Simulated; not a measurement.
# Sn4Al4La6, r2SCAN: a self-consistent calculation at fixed positions

Program: an electronic-structure code (development build), plane waves with its own PAW datasets. The cell is a known structure type with other elements put in, then strained and with its atoms displaced. It was generated, and needn't be a real material.

## Input

Lengths are in Å, energies in eV and positions fractional. Keys for the starting density, mixing and convergence are left out.

```yaml
crystal:
  lattice:
    - [-6.5e-05, 3.983499, 0.007552]
    - [9.03453, -1.991897, -0.003534]
    - [-3.127521, 1.973385, -9.66793]
  atoms:
    - { symbol: Sn, position: [0.589734, 0.977204, 0.822136] }
    - { symbol: Sn, position: [0.446986, 0.011269, 0.16565] }
    - { symbol: Al, position: [0.010508, 0.605252, 0.467162] }
    - { symbol: Al, position: [0.935305, 0.388415, 0.534003] }
    - { symbol: La, position: [0.478328, 0.617634, 0.692115] }
    - { symbol: La, position: [0.51197, 0.364159, 0.286615] }
    - { symbol: La, position: [0.172113, 0.921809, 0.591176] }
    - { symbol: La, position: [0.834209, 0.054258, 0.384327] }
    - { symbol: La, position: [0.242496, 0.675025, 0.190005] }
    - { symbol: La, position: [0.746637, 0.299805, 0.805241] }
    - { symbol: Sn, position: [0.86612, 0.674212, 0.945013] }
    - { symbol: Sn, position: [0.145211, 0.332502, 0.0574] }
    - { symbol: Al, position: [0.606462, 0.725594, 0.424802] }
    - { symbol: Al, position: [0.36963, 0.252651, 0.574686] }
kpoints:
  mp_grid: { grid: [5, 2, 2], shift: [0.5, 0.5, 0.0] }
magnetization:
  spin_polarized: false
scf:
  occupations: { method: fermi_dirac, width: 0.0198 }
  lower_state_search: "off"
hamiltonian:
  pseudopotentials: { kind: paw }
  xc: r2scan
basis:
  ecutwfc: 500
```

## Result

- Free energy: -63902.6805 eV per cell, -4564.4772 eV per atom (its zero depends on the PAW datasets)
- Energy extrapolated to zero smearing: -63902.6723 eV per cell
- Valence electrons: 134
- k-points at the start of the run: 10
- Spin: not polarised

Electrons near each atom are the smooth valence density's integral over a sphere (radii in Å: Sn 1.40, Al 1.40, La 1.40). The spheres may overlap, only waves up to 11 Å⁻¹ are summed, and the values aren't ionic charges.

| Atom | Electrons |
|---|---|
| Sn 1 | 12.32 |
| Sn 2 | 12.35 |
| Al 3 | 2.78 |
| Al 4 | 2.65 |
| La 5 | 8.42 |
| La 6 | 8.40 |
| La 7 | 8.53 |
| La 8 | 8.49 |
| La 9 | 8.37 |
| La 10 | 8.35 |
| Sn 11 | 12.26 |
| Sn 12 | 12.38 |
| Al 13 | 2.63 |
| Al 14 | 2.50 |

Long-wave Fourier components of the smooth valence density, as its integral over the cell times exp(-iG·r), in electrons:

| h k l | d, Å | Re | Im |
|---|---|---|---|
| 0 0 1 | 9.672 | 12.9 | -1.18 |
| 0 1 0 | 8.596 | 5.82 | 1.06 |
| 0 1 -1 | 7.710 | 0.98 | -1.38 |
| 0 1 1 | 5.623 | -14.6 | -0.88 |
| 0 1 -2 | 4.909 | -8.85 | 0.24 |
| 0 0 2 | 4.836 | -8.91 | -2.60 |
| 0 2 -1 | 4.471 | -8.82 | 1.58 |
| 0 2 0 | 4.298 | 6.08 | 1.41 |
| 1 0 0 | 3.859 | -10.2 | 1.40 |
| 0 2 -2 | 3.855 | -16.5 | 1.66 |
| 1 -1 1 | 3.855 | -7.14 | 1.43 |
| 1 -1 0 | 3.758 | -11.8 | 2.26 |
| 1 0 1 | 3.751 | -13.5 | 0.69 |
| 0 1 2 | 3.750 | -7.03 | 3.91 |

This state isn't known to be the ground state.
